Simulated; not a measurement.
# Tb2Ge2S7SeK2, r2SCAN: a self-consistent calculation at fixed positions

Program: an electronic-structure code (development build), plane waves with its own PAW datasets. The cell is a crystal's, with a point defect. It was generated, and needn't be a real material.

## Input

Lengths are in Å, energies in eV and positions fractional. Keys for the starting density, mixing and convergence are left out.

```yaml
crystal:
  lattice:
    - [6.613974, 0.096056, -0.010975]
    - [0.098638, 6.535691, 0.188322]
    - [-2.736268, 0.192891, 8.464225]
  atoms:
    - { symbol: Tb, position: [0.235823, 0.126416, 0.564856] }
    - { symbol: Tb, position: [0.797334, 0.646103, 0.459067] }
    - { symbol: Ge, position: [0.193412, 0.60183, 0.308339] }
    - { symbol: Ge, position: [0.781628, 0.131582, 0.669134] }
    - { symbol: S, position: [0.000516, 0.880876, 0.272839] }
    - { symbol: S, position: [0.98777, 0.345667, 0.718272] }
    - { symbol: S, position: [0.000818, 0.87477, 0.726953] }
    - { symbol: S, position: [0.976806, 0.345109, 0.290251] }
    - { symbol: S, position: [0.58194, 0.107785, 0.833088] }
    - { symbol: S, position: [0.451072, 0.61402, 0.141873] }
    - { symbol: Se, position: [0.567356, 0.018213, 0.41699] }
    - { symbol: S, position: [0.450803, 0.524032, 0.558346] }
    - { symbol: K, position: [0.273379, 0.120526, 0.058551] }
    - { symbol: K, position: [0.716614, 0.609157, 0.93318] }
kpoints:
  mp_grid: { grid: [3, 3, 2], shift: [0.5, 0.0, 0.5] }
magnetization:
  spin_polarized: false
scf:
  occupations: { method: fermi_dirac }
  lower_state_search: standard
hamiltonian:
  pseudopotentials: { kind: paw }
  xc: r2scan
total_charge: -1
basis:
  ecutwfc: 500
```

## Result

- Free energy: -43423.1312 eV per cell, -3101.6522 eV per atom (its zero depends on the PAW datasets)
- Energy extrapolated to zero smearing: -43422.9599 eV per cell
- Valence electrons: 143
- k-points at the start of the run: 9
- Spin: not polarised

Electrons near each atom are the smooth valence density's integral over a sphere (radii in Å: Tb 1.40, Ge 1.40, S 1.32, Se 1.40, K 1.40). The spheres may overlap, only waves up to 11 Å⁻¹ are summed, and the values aren't ionic charges.

| Atom | Electrons |
|---|---|
| Tb 1 | 16.79 |
| Tb 2 | 16.81 |
| Ge 3 | 13.21 |
| Ge 4 | 13.83 |
| S 5 | 5.45 |
| S 6 | 5.73 |
| S 7 | 5.54 |
| S 8 | 5.43 |
| S 9 | 5.41 |
| S 10 | 5.24 |
| Se 11 | 15.20 |
| S 12 | 5.36 |
| K 13 | 7.82 |
| K 14 | 7.83 |

Long-wave Fourier components of the smooth valence density, as its integral over the cell times exp(-iG·r), in electrons:

| h k l | d, Å | Re | Im |
|---|---|---|---|
| 0 0 1 | 8.449 | -45.1 | -2.99 |
| 0 1 0 | 6.526 | 10.8 | -2.83 |
| 1 0 0 | 6.285 | 3.05 | 6.28 |
| 1 0 -1 | 6.016 | 12.1 | -8.05 |
| 0 1 1 | 5.312 | 12.7 | 17.6 |
| 0 1 -1 | 5.030 | -31.3 | -14.2 |
| 1 1 0 | 4.634 | -21.4 | -1.22 |
| 1 1 -1 | 4.431 | 9.03 | -13.9 |
| 1 -1 0 | 4.427 | 2.20 | -5.87 |
| 1 0 1 | 4.427 | -17.9 | -3.31 |
| 1 -1 -1 | 4.416 | 0.63 | -7.86 |
| 0 0 2 | 4.225 | 8.58 | 3.53 |
| 1 0 -2 | 4.154 | -4.22 | 8.95 |
| 1 1 1 | 3.773 | 22.5 | 2.76 |

This state isn't known to be the ground state.
